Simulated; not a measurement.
# N4O4S6, RPBE: a self-consistent calculation at fixed positions

Program: an electronic-structure code (development build), plane waves with its own PAW datasets. The cell is strained, with displaced atoms. It was generated, and needn't be a real material.

## Input

Lengths are in Å, energies in eV and positions fractional. Keys for the starting density, mixing and convergence are left out.

```yaml
crystal:
  lattice:
    - [-6.799823, -0.014158, -0.013658]
    - [-0.009439, -4.568757, 0.00511]
    - [-0.979637, 2.273108, 8.518851]
  atoms:
    - { symbol: "N", position: [0.879084, 0.214256, 0.310916] }
    - { symbol: "N", position: [0.609288, 0.870338, 0.685592] }
    - { symbol: "N", position: [0.104185, 0.809887, 0.68234] }
    - { symbol: "N", position: [0.363457, 0.098895, 0.315203] }
    - { symbol: O, position: [0.810504, 0.709299, 0.133873] }
    - { symbol: O, position: [0.668469, 0.560411, 0.879417] }
    - { symbol: O, position: [0.187558, 0.301064, 0.865568] }
    - { symbol: O, position: [0.329535, 0.445569, 0.147785] }
    - { symbol: S, position: [0.760407, 0.825813, 0.99379] }
    - { symbol: S, position: [0.251734, 0.121646, 0.01419] }
    - { symbol: S, position: [0.862298, 0.891138, 0.322025] }
    - { symbol: S, position: [0.623312, 0.558362, 0.69828] }
    - { symbol: S, position: [0.125384, 0.110468, 0.667414] }
    - { symbol: S, position: [0.369845, 0.470411, 0.298318] }
kpoints:
  mp_grid: { grid: [3, 4, 2], shift: [0.5, 0.0, 0.5] }
magnetization:
  spin_polarized: false
scf:
  occupations: { method: cold, width: 0.1647 }
  lower_state_search: "off"
hamiltonian:
  pseudopotentials: { kind: paw }
  xc: rpbe
basis:
  ecutwfc: 420
```

## Result

- Free energy: -9233.8914 eV per cell, -659.5637 eV per atom (its zero depends on the PAW datasets)
- Energy extrapolated to zero smearing: -9233.8914 eV per cell
- Valence electrons: 80
- k-points at the start of the run: 12
- Spin: not polarised

Electrons near each atom are the smooth valence density's integral over a sphere (radii in Å: N 1.02, O 0.95, S 1.32). The spheres may overlap, only waves up to 11 Å⁻¹ are summed, and the values aren't ionic charges.

| Atom | Electrons |
|---|---|
| N 1 | 4.92 |
| N 2 | 5.04 |
| N 3 | 5.10 |
| N 4 | 4.60 |
| O 5 | 5.93 |
| O 6 | 5.97 |
| O 7 | 5.62 |
| O 8 | 6.13 |
| S 9 | 6.90 |
| S 10 | 5.45 |
| S 11 | 6.27 |
| S 12 | 6.64 |
| S 13 | 6.35 |
| S 14 | 7.17 |

Long-wave Fourier components of the smooth valence density, as its integral over the cell times exp(-iG·r), in electrons:

| h k l | d, Å | Re | Im |
|---|---|---|---|
| 0 0 1 | 8.523 | 10.1 | -1.19 |
| 1 0 0 | 6.756 | -0.79 | -0.11 |
| 1 0 1 | 5.612 | -2.26 | 0.93 |
| 1 0 -1 | 5.026 | -0.72 | 0.84 |
| 0 1 0 | 4.415 | -0.56 | 2.01 |
| 0 1 -1 | 4.410 | -1.85 | 0.51 |
| 0 0 2 | 4.262 | -16.3 | -0.64 |
| 1 0 2 | 3.803 | 0.25 | 0.96 |
| 1 1 0 | 3.753 | -11.1 | -2.14 |
| 1 -1 1 | 3.737 | 14.9 | -0.42 |
| 1 1 -1 | 3.651 | -25.0 | 0.16 |
| 1 -1 0 | 3.642 | 27.7 | -0.05 |
| 0 1 1 | 3.564 | -12.8 | 0.89 |
| 0 1 -2 | 3.557 | -10.2 | 1.55 |

This state isn't known to be the ground state.
